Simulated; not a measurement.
# NaCrS2, PBE: a self-consistent calculation at fixed positions

Program: an electronic-structure code (development build), plane waves with its own PAW datasets. The cell is strained, with displaced atoms. It was generated, and needn't be a real material.

## Input

Lengths are in Å, energies in eV and positions fractional. Keys for the starting density, mixing and convergence are left out.

```yaml
crystal:
  lattice:
    - [3.632273, -0.002073, -0.000516]
    - [-1.817932, 3.145981, 0.0027]
    - [-1.817672, 1.05447, 6.592957]
  atoms:
    - { symbol: Na, position: [0.504544, 0.504311, 0.507117] }
    - { symbol: Cr, position: [0.994044, 0.008923, 0.994436], spin: 3, spin_axis: [1.0, 0.0, 0.0] }
    - { symbol: S, position: [0.2669, 0.727669, 0.79456] }
    - { symbol: S, position: [0.734062, 0.267292, 0.196627] }
kpoints:
  mp_grid: { grid: [6, 6, 3], shift: [0.5, 0.5, 0.5] }
magnetization:
  noncollinear: true
  spin_orbit: false
  spin_spiral: { q: [0.0, 0.0, 0.0] }
scf:
  occupations: { method: fermi_dirac }
hamiltonian:
  pseudopotentials: { kind: paw }
  xc: pbe
basis:
  ecutwfc: 420
```

## Result

- Free energy: -6672.0634 eV per cell, -1668.0158 eV per atom (its zero depends on the PAW datasets)
- Energy extrapolated to zero smearing: -6672.0629 eV per cell
- Valence electrons: 35
- k-points at the start of the run: 54
- Spin: spinor wavefunctions

Electrons near each atom are the smooth valence density's integral over a sphere (radii in Å: Na 1.40, Cr 1.40, S 1.32). The spheres may overlap, only waves up to 11 Å⁻¹ are summed, and the values aren't ionic charges. The spin moments are the program's own, under a smooth weight round each atom that overlaps its neighbours', so an atom can show some of a neighbour's spin and they needn't add up to the total. Each is in the spiral's frame at its atom.

| Atom | Electrons | Spin moment (x, y, z), μB |
|---|---|---|
| Na 1 | 8.28 | 0.00, 0.00, 0.00 |
| Cr 2 | 13.18 | 2.70, 0.00, 0.00 |
| S 3 | 5.39 | 0.00, 0.00, 0.00 |
| S 4 | 5.36 | -0.01, 0.00, 0.00 |

Long-wave Fourier components of the smooth valence density, as the integral over the cell of the density times exp(-iG·r), in electrons:

| h k l | d, Å | Re | Im |
|---|---|---|---|
| 0 0 1 | 6.592 | 7.52 | 0.89 |
| 0 0 2 | 3.296 | 11.6 | -0.21 |
| 1 -1 -1 | 3.108 | 2.34 | 0.29 |
| 1 0 0 | 3.105 | 2.21 | 0.54 |
| 0 1 0 | 3.105 | 2.08 | -0.35 |
| 0 1 1 | 2.998 | 10.7 | -0.92 |
| 1 -1 0 | 2.998 | 10.7 | 0.97 |
| 1 0 -1 | 2.996 | 10.8 | 0.30 |
| 1 -1 -2 | 2.656 | 18.7 | 0.47 |
| 1 0 1 | 2.654 | 18.6 | 0.25 |
| 0 1 -1 | 2.652 | 18.6 | -0.71 |
| 0 1 2 | 2.463 | 0.44 | 0.69 |
| 1 -1 1 | 2.461 | 0.20 | 1.31 |
| 1 0 -2 | 2.461 | 0.34 | -0.53 |

This state isn't known to be the ground state.
